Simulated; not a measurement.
# Se6YbNaHg2Sn, a composed functional: a self-consistent calculation at fixed positions

Program: an electronic-structure code (development build), plane waves with its own PAW datasets. The cell is a stack of two films. It was generated, and needn't be a real material.

## Input

Lengths are in Å, energies in eV and positions fractional. Keys for the starting density, mixing and convergence are left out.

```yaml
crystal:
  lattice:
    - [7.197601, 0.026104, 0.023538]
    - [2.421345, 6.211866, 0.023495]
    - [0.025313, 0.019473, 7.735718]
  atoms:
    - { symbol: Se, position: [0.266727, 0.051864, 0.151877] }
    - { symbol: Se, position: [0.716685, 0.520309, 0.142077] }
    - { symbol: Yb, position: [0.520391, 0.272629, 0.145217] }
    - { symbol: Na, position: [0.937492, 0.80749, 0.129158] }
    - { symbol: Hg, position: [0.541164, 0.505335, 0.90098] }
    - { symbol: Hg, position: [0.723645, 0.369885, 0.467684] }
    - { symbol: Se, position: [0.275875, 0.885735, 0.785345] }
    - { symbol: Se, position: [0.428142, 0.875439, 0.406389] }
    - { symbol: Se, position: [0.120782, 0.451702, 0.540368] }
    - { symbol: Se, position: [0.619344, 0.153288, 0.680182] }
    - { symbol: Sn, position: [0.887568, 0.772722, 0.720525] }
kpoints:
  mp_grid: { grid: [3, 3, 3], shift: [0.5, 0.0, 0.0] }
magnetization:
  spin_polarized: false
scf:
  occupations: { method: gaussian, width: 0.0384 }
  lower_state_search: "off"
hamiltonian:
  pseudopotentials: { kind: paw }
  xc:
    exchange: { pbe: { weight: 1.0, kappa: 0.865, mu: 0.232 } }
    correlation: { pbe: { weight: 1.0, beta: 0.0863 } }
basis:
  ecutwfc: 420
```

## Result

- Free energy: -81796.8341 eV per cell, -7436.0758 eV per atom (its zero depends on the PAW datasets)
- Energy extrapolated to zero smearing: -81796.8311 eV per cell
- Valence electrons: 183
- k-points at the start of the run: 14
- Spin: not polarised

Electrons near each atom are the smooth valence density's integral over a sphere (radii in Å: Se 1.40, Yb 1.40, Na 1.40, Hg 1.40, Sn 1.40). The spheres may overlap, only waves up to 11 Å⁻¹ are summed, and the values aren't ionic charges.

| Atom | Electrons |
|---|---|
| Se 1 | 14.98 |
| Se 2 | 15.33 |
| Yb 3 | 22.30 |
| Na 4 | 8.16 |
| Hg 5 | 18.86 |
| Hg 6 | 18.57 |
| Se 7 | 14.74 |
| Se 8 | 14.85 |
| Se 9 | 14.83 |
| Se 10 | 15.02 |
| Sn 11 | 12.14 |

Long-wave Fourier components of the smooth valence density, as its integral over the cell times exp(-iG·r), in electrons:

| h k l | d, Å | Re | Im |
|---|---|---|---|
| 0 0 1 | 7.736 | 1.92 | -4.42 |
| 1 0 0 | 6.697 | -45.1 | 14.8 |
| 0 1 0 | 6.203 | -13.4 | -13.4 |
| 1 1 0 | 5.713 | 17.3 | -8.92 |
| 1 0 1 | 5.074 | -16.5 | 9.48 |
| 1 0 -1 | 5.052 | -18.8 | -14.3 |
| 0 1 1 | 4.851 | -18.4 | 7.20 |
| 0 1 -1 | 4.827 | 18.4 | 1.12 |
| 1 1 1 | 4.614 | -0.15 | 9.69 |
| 1 1 -1 | 4.577 | 34.3 | -7.01 |
| 1 -1 0 | 3.894 | -15.1 | -65.3 |
| 0 0 2 | 3.868 | -6.06 | -31.5 |
| 2 1 0 | 3.538 | -49.6 | 33.2 |
| 1 -1 -1 | 3.479 | 64.9 | -25.5 |

This state isn't known to be the ground state.
